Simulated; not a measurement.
# Bi2Ho2, PBE +U: a self-consistent calculation at fixed positions

Program: an electronic-structure code (development build), plane waves with its own PAW datasets. The cell is a known structure type with other elements put in, at an estimated volume. It was generated, and needn't be a real material.

## Input

Lengths are in Å, energies in eV and positions fractional. Keys for the starting density, mixing and convergence are left out.

```yaml
crystal:
  lattice:
    - [0.0, 4.31351544, 0.0]
    - [4.31351544, 0.0, 0.0]
    - [2.15675772, 2.15675772, -6.42313103]
  atoms:
    - { symbol: Bi, position: [0.111, 0.111, 0.778] }
    - { symbol: Bi, position: [0.889, 0.889, 0.222] }
    - { symbol: Ho, position: [0.323, 0.323, 0.354], spin: 4.0 }
    - { symbol: Ho, position: [0.677, 0.677, 0.646], spin: -4.0 }
kpoints:
  mp_grid: { grid: [5, 5, 3], shift: [0.5, 0.5, 0.5] }
magnetization:
  spin_polarized: true
scf:
  occupations: { method: fermi_dirac }
hamiltonian:
  pseudopotentials: { kind: paw }
  xc: pbe
  hubbard:
    projectors: all-electron-ortho-atomic
    sites: [{ species: Ho, l: f, u_eff: 6.66 }]
basis:
  ecutwfc: 420
```

## Result

- Free energy: -47430.9673 eV per cell, -11857.7418 eV per atom (its zero depends on the PAW datasets)
- Energy extrapolated to zero smearing: -47430.9595 eV per cell
- Valence electrons: 72
- k-points at the start of the run: 38 (the crystal's symmetry wasn't imposed)
- Spin: collinear
- Total spin moment of the cell: about 0.0 μB

Electrons near each atom are the smooth valence density's integral over a sphere (radii in Å: Bi 1.40, Ho 1.40). The spheres may overlap, only waves up to 11 Å⁻¹ are summed, and the values aren't ionic charges. The spin moments are the program's own, from other spheres that don't overlap.

| Atom | Electrons | Spin moment, μB |
|---|---|---|
| Bi 1 | 13.13 | 0.01 |
| Bi 2 | 13.13 | -0.01 |
| Ho 3 | 19.16 | 3.02 |
| Ho 4 | 19.16 | -3.02 |

Long-wave Fourier components of the smooth valence density, as its integral over the cell times exp(-iG·r), in electrons:

| h k l | d, Å | Re | Im |
|---|---|---|---|
| 0 0 1 | 6.423 | -18.4 | 0.00 |
| 0 1 0 | 4.089 | 1.67 | 0.00 |
| 0 1 1 | 4.089 | 1.67 | 0.00 |
| 1 0 0 | 4.089 | 1.68 | 0.00 |
| 1 0 1 | 4.089 | 1.67 | 0.00 |
| 0 0 2 | 3.212 | -23.7 | 0.00 |
| 1 1 1 | 3.050 | 43.5 | 0.00 |
| 1 -1 0 | 3.050 | 43.5 | 0.00 |
| 0 1 2 | 3.039 | 19.1 | 0.00 |
| 0 1 -1 | 3.039 | 19.1 | 0.00 |
| 1 0 2 | 3.039 | 19.1 | 0.00 |
| 1 0 -1 | 3.039 | 19.1 | 0.00 |
| 1 1 0 | 2.755 | -13.3 | 0.00 |
| 1 1 2 | 2.755 | -13.3 | 0.00 |

This state isn't known to be the ground state. An open f shell has many self-consistent states, and a run often ends in a higher one.
